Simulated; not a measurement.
# Br2O2Ca2, a composed functional: a self-consistent calculation at fixed positions

Program: an electronic-structure code (development build), plane waves with its own PAW datasets. The cell is a known structure type with other elements put in, at an estimated volume. It was generated, and needn't be a real material.

## Input

Lengths are in Å, energies in eV and positions fractional. Keys for the starting density, mixing and convergence are left out.

```yaml
crystal:
  lattice:
    - [3.670959, 0.0, 0.0]
    - [0.0, 4.088459, 0.0]
    - [0.0, 0.0, 8.995168]
  atoms:
    - { symbol: Br, position: [0.25, 0.25, 0.16758] }
    - { symbol: Br, position: [0.75, 0.75, 0.83242] }
    - { symbol: O, position: [0.75, 0.75, 0.4679] }
    - { symbol: O, position: [0.25, 0.25, 0.5321] }
    - { symbol: Ca, position: [0.75, 0.25, 0.39341] }
    - { symbol: Ca, position: [0.25, 0.75, 0.60659] }
kpoints:
  mp_grid: { grid: [5, 5, 2], shift: [0.0, 0.0, 0.0] }
magnetization:
  spin_polarized: false
scf:
  occupations: { method: fermi_dirac }
  lower_state_search: "off"
hamiltonian:
  pseudopotentials: { kind: paw }
  xc: { exchange: { slater: 0.38, rpbe: 0.62 }, correlation: vwn5 }
basis:
  ecutwfc: 420
```

## Result

- Free energy: -10330.9377 eV per cell, -1721.8230 eV per atom (its zero depends on the PAW datasets)
- Energy extrapolated to zero smearing: -10330.7893 eV per cell
- Valence electrons: 46
- k-points at the start of the run: 18
- Spin: not polarised

Electrons near each atom are the smooth valence density's integral over a sphere (radii in Å: Br 1.40, O 0.95, Ca 1.40). The spheres may overlap, only waves up to 11 Å⁻¹ are summed, and the values aren't ionic charges.

| Atom | Electrons |
|---|---|
| Br 1 | 6.00 |
| Br 2 | 6.00 |
| O 3 | 5.63 |
| O 4 | 5.63 |
| Ca 5 | 8.94 |
| Ca 6 | 8.94 |

Long-wave Fourier components of the smooth valence density, as its integral over the cell times exp(-iG·r), in electrons:

| h k l | d, Å | Re | Im |
|---|---|---|---|
| 0 0 1 | 8.995 | -19.5 | 0.00 |
| 0 0 2 | 4.498 | 8.53 | 0.00 |
| 0 1 1 | 3.722 | -13.1 | 0.00 |
| 0 1 -1 | 3.722 | 13.1 | 0.00 |
| 1 0 1 | 3.399 | 3.56 | 0.00 |
| 1 0 -1 | 3.399 | -3.56 | 0.00 |
| 0 1 2 | 3.025 | 2.71 | 0.00 |
| 0 1 -2 | 3.025 | -2.71 | 0.00 |
| 0 0 3 | 2.998 | -8.30 | 0.00 |
| 1 0 2 | 2.844 | -18.4 | 0.00 |
| 1 0 -2 | 2.844 | 18.4 | 0.00 |
| 1 1 0 | 2.732 | -2.72 | 0.00 |
| 1 -1 0 | 2.732 | 2.72 | 0.00 |
| 1 1 1 | 2.614 | -1.92 | 0.00 |

This state isn't known to be the ground state.
